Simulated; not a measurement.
# Mn3O8Ag2, r2SCAN +U: a self-consistent calculation at fixed positions

Program: an electronic-structure code (development build), plane waves with its own PAW datasets. The cell is a known structure type with other elements put in, at an estimated volume. It was generated, and needn't be a real material.

## Input

Lengths are in Å, energies in eV and positions fractional. Keys for the starting density, mixing and convergence are left out.

```yaml
crystal:
  lattice:
    - [0.0, 5.75093, 0.0]
    - [5.349909, -2.875465, 0.0]
    - [1.630965, 0.0, -4.60314]
  atoms:
    - { symbol: Mn, position: [0.261, 0.0, 0.0] }
    - { symbol: Mn, position: [0.739, 0.0, 0.0] }
    - { symbol: O, position: [0.082, 0.164, 0.101] }
    - { symbol: O, position: [0.918, 0.836, 0.899] }
    - { symbol: Mn, position: [0.0, 0.0, 0.5] }
    - { symbol: O, position: [0.324, 0.182, 0.61] }
    - { symbol: O, position: [0.142, 0.818, 0.39] }
    - { symbol: O, position: [0.676, 0.818, 0.39] }
    - { symbol: O, position: [0.858, 0.182, 0.61] }
    - { symbol: Ag, position: [0.7202, 0.4404, 0.343] }
    - { symbol: Ag, position: [0.2798, 0.5596, 0.657] }
    - { symbol: O, position: [0.601, 0.202, 0.066] }
    - { symbol: O, position: [0.399, 0.798, 0.934] }
kpoints:
  mp_grid: { grid: [4, 4, 4], shift: [0.0, 0.0, 0.5] }
magnetization:
  spin_polarized: false
scf:
  occupations: { method: cold, width: 0.1579 }
  lower_state_search: "off"
hamiltonian:
  pseudopotentials: { kind: paw }
  xc: r2scan
  hubbard: { projectors: atomic, sites: [{ species: Mn, l: d, u_eff: 1.94 }] }
basis:
  ecutwfc: 500
```

## Result

- Free energy: -31453.7191 eV per cell, -2419.5169 eV per atom (its zero depends on the PAW datasets)
- Energy extrapolated to zero smearing: -31453.7264 eV per cell
- Valence electrons: 131
- k-points at the start of the run: 20
- Spin: not polarised

Electrons near each atom are the smooth valence density's integral over a sphere (radii in Å: Mn 1.40, O 0.95, Ag 1.40). The spheres may overlap, only waves up to 11 Å⁻¹ are summed, and the values aren't ionic charges.

| Atom | Electrons |
|---|---|
| Mn 1 | 16.49 |
| Mn 2 | 16.49 |
| O 3 | 5.79 |
| O 4 | 5.79 |
| Mn 5 | 16.62 |
| O 6 | 5.72 |
| O 7 | 5.72 |
| O 8 | 5.72 |
| O 9 | 5.72 |
| Ag 10 | 17.99 |
| Ag 11 | 17.99 |
| O 12 | 5.69 |
| O 13 | 5.69 |

Eigenvalues of the Hubbard occupation matrices (for one spin):

- Mn 1 3d: 0.50 0.51 0.57 0.65 0.83
- Mn 2 3d: 0.50 0.51 0.57 0.65 0.83
- Mn 5 3d: 0.43 0.52 0.54 0.65 0.92

Long-wave Fourier components of the smooth valence density, as its integral over the cell times exp(-iG·r), in electrons:

| h k l | d, Å | Re | Im |
|---|---|---|---|
| 0 1 0 | 5.043 | 26.0 | 0.00 |
| 1 0 0 | 4.996 | 7.60 | 0.00 |
| 1 -1 0 | 4.996 | 7.60 | 0.00 |
| 0 0 1 | 4.603 | -2.94 | 0.00 |
| 0 1 1 | 4.162 | 21.4 | 0.00 |
| 1 0 1 | 3.704 | 11.9 | 0.00 |
| 1 -1 -1 | 3.704 | 11.9 | 0.00 |
| 1 0 -1 | 3.136 | -32.3 | 0.00 |
| 1 -1 1 | 3.136 | -32.3 | 0.00 |
| 0 1 -1 | 2.945 | 28.6 | 0.00 |
| 1 1 0 | 2.902 | 24.6 | 0.00 |
| 1 -2 0 | 2.902 | 24.6 | 0.00 |
| 2 -1 0 | 2.876 | 15.2 | 0.00 |
| 1 1 1 | 2.854 | -33.4 | 0.00 |

This state isn't known to be the ground state.
